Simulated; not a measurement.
# B2N3Ce3Ni2, PBE +U: a self-consistent calculation at fixed positions

Program: an electronic-structure code (development build), plane waves with its own PAW datasets. The cell is strained, with displaced atoms. It was generated, and needn't be a real material.

## Input

Lengths are in Å, energies in eV and positions fractional. Keys for the starting density, mixing and convergence are left out.

```yaml
crystal:
  lattice:
    - [-0.030151, 3.463944, 0.052097]
    - [3.541323, -0.030151, 0.084448]
    - [1.516474, 1.569386, -10.138753]
  atoms:
    - { symbol: B, position: [0.225714, 0.171942, 0.605824] }
    - { symbol: B, position: [0.753192, 0.796545, 0.387743] }
    - { symbol: "N", position: [0.154835, 0.194982, 0.763881] }
    - { symbol: "N", position: [0.900159, 0.870122, 0.213736] }
    - { symbol: Ce, position: [0.37396, 0.370151, 0.260752] }
    - { symbol: Ce, position: [0.614229, 0.59963, 0.749085] }
    - { symbol: "N", position: [0.524903, 0.527065, 0.014648] }
    - { symbol: Ce, position: [0.005495, 0.919064, 0.010299] }
    - { symbol: Ni, position: [0.203824, 0.749799, 0.504981] }
    - { symbol: Ni, position: [0.731863, 0.255747, 0.501446] }
kpoints:
  mp_grid: { grid: [5, 5, 2], shift: [0.5, 0.5, 0.0] }
magnetization:
  spin_polarized: true
scf:
  occupations: { method: gaussian, width: 0.0176 }
hamiltonian:
  pseudopotentials: { kind: paw }
  xc: pbe
  hubbard:
    projectors: all-electron-ortho-atomic
    sites:
      - { species: Ce, l: f, u_eff: 4.72 }
      - { species: Ni, l: d, u_eff: 3.43 }
basis:
  ecutwfc: 420
```

## Result

- Free energy: -32870.2710 eV per cell, -3287.0271 eV per atom (its zero depends on the PAW datasets)
- Energy extrapolated to zero smearing: -32870.2707 eV per cell
- Valence electrons: 93
- k-points at the start of the run: 26
- Spin: collinear
- Total spin moment of the cell: about 1.0 μB

Electrons near each atom are the smooth valence density's integral over a sphere (radii in Å: B 1.15, N 1.02, Ce 1.40, Ni 1.38). The spheres may overlap, only waves up to 11 Å⁻¹ are summed, and the values aren't ionic charges. The spin moments are the program's own, from other spheres that don't overlap.

| Atom | Electrons | Spin moment, μB |
|---|---|---|
| B 1 | 3.31 | 0.00 |
| B 2 | 2.98 | 0.00 |
| N 3 | 5.06 | -0.01 |
| N 4 | 5.02 | -0.04 |
| Ce 5 | 9.56 | 0.88 |
| Ce 6 | 9.68 | -0.83 |
| N 7 | 4.93 | -0.05 |
| Ce 8 | 9.80 | 0.57 |
| Ni 9 | 18.40 | 0.21 |
| Ni 10 | 18.42 | 0.18 |

Long-wave Fourier components of the smooth valence density, as its integral over the cell times exp(-iG·r), in electrons:

| h k l | d, Å | Re | Im |
|---|---|---|---|
| 0 0 1 | 10.195 | -22.9 | -0.41 |
| 0 0 2 | 5.098 | 21.1 | -3.36 |
| 0 1 0 | 3.514 | -2.89 | 2.00 |
| 0 1 1 | 3.458 | 2.35 | 2.15 |
| 1 0 0 | 3.431 | 1.50 | -0.29 |
| 0 0 3 | 3.398 | -20.3 | -1.23 |
| 1 0 1 | 3.397 | 0.25 | -0.53 |
| 0 1 -1 | 3.201 | 0.52 | 5.27 |
| 1 0 -1 | 3.123 | -0.45 | 1.19 |
| 0 1 2 | 3.079 | 5.10 | 3.06 |
| 1 0 2 | 3.048 | 4.83 | 0.34 |
| 0 1 -2 | 2.738 | 1.85 | 4.94 |
| 1 0 -2 | 2.679 | 5.14 | 3.24 |
| 0 1 3 | 2.611 | 0.15 | 2.81 |

This state isn't known to be the ground state. An open f shell has many self-consistent states, and a run often ends in a higher one.
